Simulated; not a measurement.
# SeSn2, a composed functional: a self-consistent calculation at fixed positions

Program: an electronic-structure code (development build), plane waves with its own PAW datasets. The cell is a known structure type with other elements put in, at an estimated volume. It was generated, and needn't be a real material.

## Input

Lengths are in Å, energies in eV and positions fractional. Keys for the starting density, mixing and convergence are left out.

```yaml
crystal:
  lattice:
    - [0.0, 3.785856, 3.785856]
    - [3.785856, 0.0, 3.785856]
    - [3.785856, 3.785856, 0.0]
  atoms:
    - { symbol: Se, position: [0.0, 0.0, 0.0] }
    - { symbol: Sn, position: [0.25, 0.25, 0.25] }
    - { symbol: Sn, position: [0.75, 0.75, 0.75] }
kpoints:
  mp_grid: { grid: [4, 4, 4], shift: [0.0, 0.0, 0.0] }
magnetization:
  spin_polarized: false
scf:
  occupations: { method: fermi_dirac, width: 0.0112 }
  lower_state_search: "off"
hamiltonian:
  pseudopotentials: { kind: paw }
  xc:
    exchange: { pbe: { weight: 1.0, kappa: 0.867, mu: 0.1383 } }
    correlation: lyp
basis:
  ecutwfc: 420
```

## Result

- Free energy: -17326.4656 eV per cell, -5775.4885 eV per atom (its zero depends on the PAW datasets)
- Energy extrapolated to zero smearing: -17326.4642 eV per cell
- Valence electrons: 44
- k-points at the start of the run: 8
- Spin: not polarised

Electrons near each atom are the smooth valence density's integral over a sphere (radii in Å: Se 1.40, Sn 1.40). The spheres may overlap, only waves up to 11 Å⁻¹ are summed, and the values aren't ionic charges.

| Atom | Electrons |
|---|---|
| Se 1 | 14.74 |
| Sn 2 | 11.98 |
| Sn 3 | 11.98 |

Long-wave Fourier components of the smooth valence density, as its integral over the cell times exp(-iG·r), in electrons:

| h k l | d, Å | Re | Im |
|---|---|---|---|
| 0 0 1 | 4.372 | 13.1 | 0.00 |
| 0 1 0 | 4.372 | 13.1 | 0.00 |
| 1 0 0 | 4.372 | 13.1 | 0.00 |
| 1 1 1 | 4.372 | 13.1 | 0.00 |
| 0 1 1 | 3.786 | -6.83 | 0.00 |
| 1 0 1 | 3.786 | -6.83 | 0.00 |
| 1 1 0 | 3.786 | -6.83 | 0.00 |
| 0 1 -1 | 2.677 | 24.6 | 0.00 |
| 1 0 -1 | 2.677 | 24.6 | 0.00 |
| 1 1 2 | 2.677 | 24.6 | 0.00 |
| 1 -1 0 | 2.677 | 24.6 | 0.00 |
| 1 2 1 | 2.677 | 24.6 | 0.00 |
| 2 1 1 | 2.677 | 24.6 | 0.00 |
| 0 1 2 | 2.283 | 8.73 | 0.00 |

This state isn't known to be the ground state.
